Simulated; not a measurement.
# Bi2O2TeF, PBE with spin-orbit coupling: a self-consistent calculation at fixed positions

Program: an electronic-structure code (development build), plane waves with its own PAW datasets. The cell is a crystal's, with a point defect. It was generated, and needn't be a real material.

## Input

Lengths are in Å, energies in eV and positions fractional. Keys for the starting density, mixing and convergence are left out.

```yaml
crystal:
  lattice:
    - [3.97979, 0.007571, -0.000681]
    - [0.007571, 3.961939, -0.00881]
    - [-0.001131, -0.01463, 6.617196]
  atoms:
    - { symbol: Bi, position: [0.997835, 0.488154, 0.202167] }
    - { symbol: Bi, position: [0.506813, 0.983666, 0.794313] }
    - { symbol: O, position: [0.005563, 0.003892, 0.99411] }
    - { symbol: O, position: [0.49817, 0.49553, 0.995665] }
    - { symbol: Te, position: [0.97769, 0.503071, 0.660891] }
    - { symbol: F, position: [0.5035, 0.9989, 0.34954] }
kpoints:
  mp_grid: { grid: [5, 5, 3], shift: [0.0, 0.5, 0.5] }
magnetization:
  noncollinear: true
  spin_orbit: true
scf:
  occupations: { method: fermi_dirac }
hamiltonian:
  pseudopotentials: { kind: paw_fr }
  xc: pbe
basis:
  ecutwfc: 420
```

## Result

- Free energy: -33799.1725 eV per cell, -5633.1954 eV per atom (its zero depends on the PAW datasets)
- Energy extrapolated to zero smearing: -33799.1258 eV per cell
- Valence electrons: 65
- k-points at the start of the run: 38
- Spin: spinor wavefunctions, with every site's spin moment under 0.01 μB

Electrons near each atom are the smooth valence density's integral over a sphere (radii in Å: Bi 1.40, O 0.95, Te 1.40, F 0.96). The spheres may overlap, only waves up to 11 Å⁻¹ are summed, and the values aren't ionic charges.

| Atom | Electrons |
|---|---|
| Bi 1 | 12.56 |
| Bi 2 | 12.82 |
| O 3 | 5.57 |
| O 4 | 5.57 |
| Te 5 | 14.23 |
| F 6 | 6.62 |

Long-wave Fourier components of the smooth valence density, as its integral over the cell times exp(-iG·r), in electrons:

| h k l | d, Å | Re | Im |
|---|---|---|---|
| 0 0 1 | 6.617 | 7.22 | 6.93 |
| 1 0 0 | 3.980 | 5.13 | 2.07 |
| 0 1 0 | 3.962 | -5.24 | 0.28 |
| 1 0 -1 | 3.411 | -0.49 | 2.49 |
| 1 0 1 | 3.410 | -3.22 | -4.37 |
| 0 1 -1 | 3.406 | 3.51 | -3.70 |
| 0 1 1 | 3.393 | 0.28 | 3.02 |
| 0 0 2 | 3.309 | -11.3 | -3.43 |
| 1 1 0 | 2.813 | -20.2 | -2.14 |
| 1 -1 0 | 2.802 | -20.0 | 0.12 |
| 1 1 -1 | 2.592 | 10.8 | 2.64 |
| 1 1 1 | 2.586 | 12.3 | -2.39 |
| 1 -1 1 | 2.583 | 12.2 | -1.52 |
| 1 -1 -1 | 2.578 | 10.8 | 3.26 |

This state isn't known to be the ground state.
